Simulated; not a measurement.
# SrCd2Sb2, PBE: a self-consistent calculation at fixed positions

Program: an electronic-structure code (development build), plane waves with its own PAW datasets. The cell is a slab in vacuum. It was generated, and needn't be a real material.

## Input

Lengths are in Å, energies in eV and positions fractional. Keys for the starting density, mixing and convergence are left out.

```yaml
crystal:
  lattice:
    - [4.779414, 0.0, 0.0]
    - [-0.004477, -7.917779, 0.0]
    - [0.0, 0.0, 15.665365]
  atoms:
    - { symbol: Sr, position: [0.026989, 0.006121, 0.038106] }
    - { symbol: Cd, position: [0.620932, 0.603704, 0.1289] }
    - { symbol: Cd, position: [0.083849, 0.440916, 0.23982] }
    - { symbol: Sb, position: [0.536088, 0.231586, 0.14208] }
    - { symbol: Sb, position: [0.068246, 0.780963, 0.208811] }
kpoints:
  mp_grid: { grid: [4, 3, 1], shift: [0.0, 0.0, 0.0] }
magnetization:
  spin_polarized: false
scf:
  occupations: { method: fermi_dirac }
  lower_state_search: "off"
hamiltonian:
  pseudopotentials: { kind: paw }
  xc: pbe
basis:
  ecutwfc: 420
```

## Result

- Free energy: -33021.2181 eV per cell, -6604.2436 eV per atom (its zero depends on the PAW datasets)
- Energy extrapolated to zero smearing: -33021.1815 eV per cell
- Valence electrons: 80
- k-points at the start of the run: 7
- Spin: not polarised

Electrons near each atom are the smooth valence density's integral over a sphere (radii in Å: Sr 1.40, Cd 1.40, Sb 1.40). The spheres may overlap, only waves up to 11 Å⁻¹ are summed, and the values aren't ionic charges.

| Atom | Electrons |
|---|---|
| Sr 1 | 7.97 |
| Cd 2 | 18.65 |
| Cd 3 | 18.62 |
| Sb 4 | 13.02 |
| Sb 5 | 13.06 |

Long-wave Fourier components of the smooth valence density, as its integral over the cell times exp(-iG·r), in electrons:

| h k l | d, Å | Re | Im |
|---|---|---|---|
| 0 0 1 | 15.665 | 37.0 | -61.9 |
| 0 1 0 | 7.918 | -19.6 | 4.01 |
| 0 0 2 | 7.833 | -26.7 | -45.5 |
| 0 1 1 | 7.066 | 2.00 | 23.7 |
| 0 1 -1 | 7.066 | -5.44 | -20.0 |
| 0 1 2 | 5.568 | 24.4 | 7.22 |
| 0 1 -2 | 5.568 | 17.4 | -12.5 |
| 0 0 3 | 5.222 | -30.7 | 3.83 |
| 1 0 0 | 4.779 | 8.11 | -0.26 |
| 1 0 1 | 4.571 | -8.43 | -1.92 |
| 1 0 -1 | 4.571 | -2.57 | 15.2 |
| 0 1 3 | 4.359 | 13.9 | -14.1 |
| 0 1 -3 | 4.359 | 15.7 | 5.49 |
| 1 -1 0 | 4.093 | 5.64 | -11.3 |

This state isn't known to be the ground state.
